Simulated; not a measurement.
# WFeBa2O6, PBE: a self-consistent calculation at fixed positions

Program: an electronic-structure code (development build), plane waves with its own PAW datasets. The cell is a slab in vacuum. It was generated, and needn't be a real material.

## Input

Lengths are in Å, energies in eV and positions fractional. Keys for the starting density, mixing and convergence are left out.

```yaml
crystal:
  lattice:
    - [5.856844, 0.0, 0.0]
    - [-2.825439, -5.1762, 0.0]
    - [0.0, 0.0, 20.34984478]
  atoms:
    - { symbol: W, position: [0.23234, 0.80238, 0.53021234] }
    - { symbol: Fe, position: [0.556853, 0.47114, 0.4176936] }
    - { symbol: Ba, position: [0.920969, 0.139143, 0.46257926] }
    - { symbol: Ba, position: [0.56746, 0.447014, 0.57626623] }
    - { symbol: O, position: [0.579799, 0.948916, 0.57973912] }
    - { symbol: O, position: [0.072232, 0.480399, 0.58178184] }
    - { symbol: O, position: [0.943809, 0.678392, 0.4782665] }
    - { symbol: O, position: [0.415263, 0.128573, 0.47135659] }
    - { symbol: O, position: [0.094841, 0.961431, 0.5823064] }
    - { symbol: O, position: [0.360735, 0.618965, 0.46836291] }
kpoints:
  mp_grid: { grid: [4, 4, 1], shift: [0.0, 0.5, 0.0] }
magnetization:
  spin_polarized: false
scf:
  occupations: { method: fermi_dirac }
  lower_state_search: "off"
hamiltonian:
  pseudopotentials: { kind: paw }
  xc: pbe
efield:
  axis: 3
  dipole_correction: true
basis:
  ecutwfc: 420
```

## Result

- Free energy: -30170.3701 eV per cell, -3017.0370 eV per atom (its zero depends on the PAW datasets)
- Energy extrapolated to zero smearing: -30170.1531 eV per cell
- Valence electrons: 86
- k-points at the start of the run: 8
- Spin: not polarised

Electrons near each atom are the smooth valence density's integral over a sphere (radii in Å: W 1.40, Fe 1.40, Ba 1.40, O 0.95). The spheres may overlap, only waves up to 11 Å⁻¹ are summed, and the values aren't ionic charges.

| Atom | Electrons |
|---|---|
| W 1 | 13.34 |
| Fe 2 | 15.23 |
| Ba 3 | 7.33 |
| Ba 4 | 7.35 |
| O 5 | 5.53 |
| O 6 | 5.58 |
| O 7 | 5.74 |
| O 8 | 5.62 |
| O 9 | 5.66 |
| O 10 | 5.63 |

Long-wave Fourier components of the smooth valence density, as its integral over the cell times exp(-iG·r), in electrons:

| h k l | d, Å | Re | Im |
|---|---|---|---|
| 0 0 1 | 20.350 | -78.7 | 2.78 |
| 0 0 2 | 10.175 | 59.0 | -4.16 |
| 0 0 3 | 6.783 | -33.0 | 3.27 |
| 0 1 0 | 5.176 | -9.68 | 7.65 |
| 1 0 0 | 5.141 | -10.5 | -8.10 |
| 0 0 4 | 5.088 | 7.90 | -0.27 |
| 1 -1 0 | 5.054 | 1.43 | -12.0 |
| 0 1 1 | 5.016 | 4.25 | -1.07 |
| 0 1 -1 | 5.016 | 11.7 | -14.4 |
| 1 0 1 | 4.984 | 12.9 | 14.3 |
| 1 0 -1 | 4.984 | 4.68 | 2.31 |
| 1 -1 1 | 4.905 | -1.53 | 3.21 |
| 1 -1 -1 | 4.905 | 1.28 | 18.8 |
| 0 1 2 | 4.614 | 3.23 | -3.54 |

This state isn't known to be the ground state.
